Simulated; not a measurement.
# Ba3Ag3Na3, PBE: a self-consistent calculation at fixed positions

Program: an electronic-structure code (development build), plane waves with its own PAW datasets. The cell is disordered. It was generated, and needn't be a real material.

## Input

Lengths are in Å, energies in eV and positions fractional. Keys for the starting density, mixing and convergence are left out.

```yaml
crystal:
  lattice:
    - [6.304871, -0.123627, 0.985424]
    - [0.062912, 7.070928, 0.591942]
    - [-0.97003, -0.776569, 6.967718]
  atoms:
    - { symbol: Ba, position: [0.619247, 0.603199, 0.037686] }
    - { symbol: Ba, position: [0.193765, 0.74604, 0.703351] }
    - { symbol: Ba, position: [0.17616, 0.358651, 0.324441] }
    - { symbol: Ag, position: [0.807479, 0.08868, 0.111121] }
    - { symbol: Na, position: [0.715649, 0.537381, 0.551598] }
    - { symbol: Na, position: [0.84083, 0.109714, 0.621253] }
    - { symbol: Na, position: [0.394933, 0.157899, 0.910206] }
    - { symbol: Ag, position: [0.127392, 0.801129, 0.17382] }
    - { symbol: Ag, position: [0.476701, 0.974899, 0.37721] }
kpoints:
  mp_grid: { grid: [3, 3, 3], shift: [0.0, 0.0, 0.0] }
magnetization:
  spin_polarized: false
scf:
  occupations: { method: fermi_dirac }
hamiltonian:
  pseudopotentials: { kind: paw }
  xc: pbe
basis:
  ecutwfc: 420
```

## Result

- Free energy: -45078.8580 eV per cell, -5008.7620 eV per atom (its zero depends on the PAW datasets)
- Energy extrapolated to zero smearing: -45078.7435 eV per cell
- Valence electrons: 114
- k-points at the start of the run: 14
- Spin: not polarised

Electrons near each atom are the smooth valence density's integral over a sphere (radii in Å: Ba 1.40, Ag 1.40, Na 1.40). The spheres may overlap, only waves up to 11 Å⁻¹ are summed, and the values aren't ionic charges.

| Atom | Electrons |
|---|---|
| Ba 1 | 7.35 |
| Ba 2 | 7.37 |
| Ba 3 | 7.37 |
| Ag 4 | 17.94 |
| Na 5 | 8.33 |
| Na 6 | 8.25 |
| Na 7 | 8.28 |
| Ag 8 | 17.98 |
| Ag 9 | 17.97 |

Long-wave Fourier components of the smooth valence density, as its integral over the cell times exp(-iG·r), in electrons:

| h k l | d, Å | Re | Im |
|---|---|---|---|
| 0 1 0 | 7.093 | 29.3 | 6.35 |
| 0 0 1 | 7.074 | 3.92 | -27.7 |
| 1 0 0 | 6.381 | -2.32 | 2.49 |
| 0 1 -1 | 5.082 | -1.95 | 15.2 |
| 0 1 1 | 4.939 | 11.6 | -16.9 |
| 1 0 1 | 4.783 | 3.23 | -2.58 |
| 1 1 0 | 4.751 | 12.5 | 6.64 |
| 1 -1 0 | 4.737 | -20.7 | -2.29 |
| 1 0 -1 | 4.694 | 13.2 | 2.83 |
| 1 -1 1 | 3.998 | 13.1 | 9.27 |
| 1 1 -1 | 3.953 | 10.4 | 14.5 |
| 1 1 1 | 3.935 | 22.4 | 14.7 |
| 1 -1 -1 | 3.877 | 4.41 | -13.7 |
| 0 2 0 | 3.546 | 8.83 | -16.6 |

This state isn't known to be the ground state.
